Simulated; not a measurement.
# Cl4As4Ca2, PBE0: a self-consistent calculation at fixed positions

Program: an electronic-structure code (development build), plane waves with its own PAW datasets. The cell is a known structure type with other elements put in, at an estimated volume. It was generated, and needn't be a real material.

## Input

Lengths are in Å, energies in eV and positions fractional. Keys for the starting density, mixing and convergence are left out.

```yaml
crystal:
  lattice:
    - [4.212852, 0.0, 0.0]
    - [-2.106426, 3.648441, 0.0]
    - [0.0, 0.0, 18.002271]
  atoms:
    - { symbol: Cl, position: [0.33333, 0.66667, 0.17198] }
    - { symbol: Cl, position: [0.66667, 0.33333, 0.67198] }
    - { symbol: Cl, position: [0.33333, 0.66667, 0.32802] }
    - { symbol: Cl, position: [0.66667, 0.33333, 0.82802] }
    - { symbol: As, position: [0.33333, 0.66667, 0.60362] }
    - { symbol: As, position: [0.66667, 0.33333, 0.10362] }
    - { symbol: As, position: [0.33333, 0.66667, 0.89638] }
    - { symbol: As, position: [0.66667, 0.33333, 0.39638] }
    - { symbol: Ca, position: [0.0, 0.0, 0.0] }
    - { symbol: Ca, position: [0.0, 0.0, 0.5] }
kpoints:
  mp_grid: { grid: [3, 3, 1], shift: [0, 0, 0] }
magnetization:
  spin_polarized: false
scf:
  occupations: { method: gaussian, width: 0.0172 }
hamiltonian:
  pseudopotentials: { kind: paw }
  xc: pbe0
basis:
  ecutwfc: 420
```

## Result

The hybrid ran on the mesh above. Its free energy and density were then corrected to a 5×5×1 mesh, by adding the change that a PBE run showed between the two meshes.

- Free energy: -27380.0953 eV per cell, -2738.0095 eV per atom (its zero depends on the PAW datasets)
- Valence electrons: 108
- k-points at the start of the run: 3
- Spin: not polarised

Electrons near each atom are the smooth valence density's integral over a sphere (radii in Å: Cl 1.28, As 1.40, Ca 1.40). The spheres may overlap, only waves up to 11 Å⁻¹ are summed, and the values aren't ionic charges.

| Atom | Electrons |
|---|---|
| Cl 1 | 6.08 |
| Cl 2 | 6.08 |
| Cl 3 | 6.08 |
| Cl 4 | 6.08 |
| As 5 | 13.69 |
| As 6 | 13.69 |
| As 7 | 13.69 |
| As 8 | 13.69 |
| Ca 9 | 8.42 |
| Ca 10 | 8.42 |

Long-wave Fourier components of the smooth valence density, as its integral over the cell times exp(-iG·r), in electrons:

| h k l | d, Å | Re | Im |
|---|---|---|---|
| 0 0 2 | 9.001 | 18.8 | 0.00 |
| 0 0 4 | 4.501 | -35.0 | 0.00 |
| 1 0 0 | 3.648 | -18.3 | 0.00 |
| 1 -1 0 | 3.648 | -18.3 | 0.00 |
| 0 1 0 | 3.648 | -18.3 | 0.00 |
| 1 0 1 | 3.576 | 10.2 | 0.00 |
| 1 0 -1 | 3.576 | -10.2 | 0.00 |
| 1 -1 1 | 3.576 | -10.2 | 0.00 |
| 1 -1 -1 | 3.576 | 10.2 | 0.00 |
| 0 1 1 | 3.576 | -10.2 | 0.00 |
| 0 1 -1 | 3.576 | 10.2 | 0.00 |
| 1 0 2 | 3.381 | 10.8 | 0.00 |
| 1 0 -2 | 3.381 | 10.8 | 0.00 |
| 1 -1 2 | 3.381 | 10.8 | 0.00 |

This state isn't known to be the ground state.
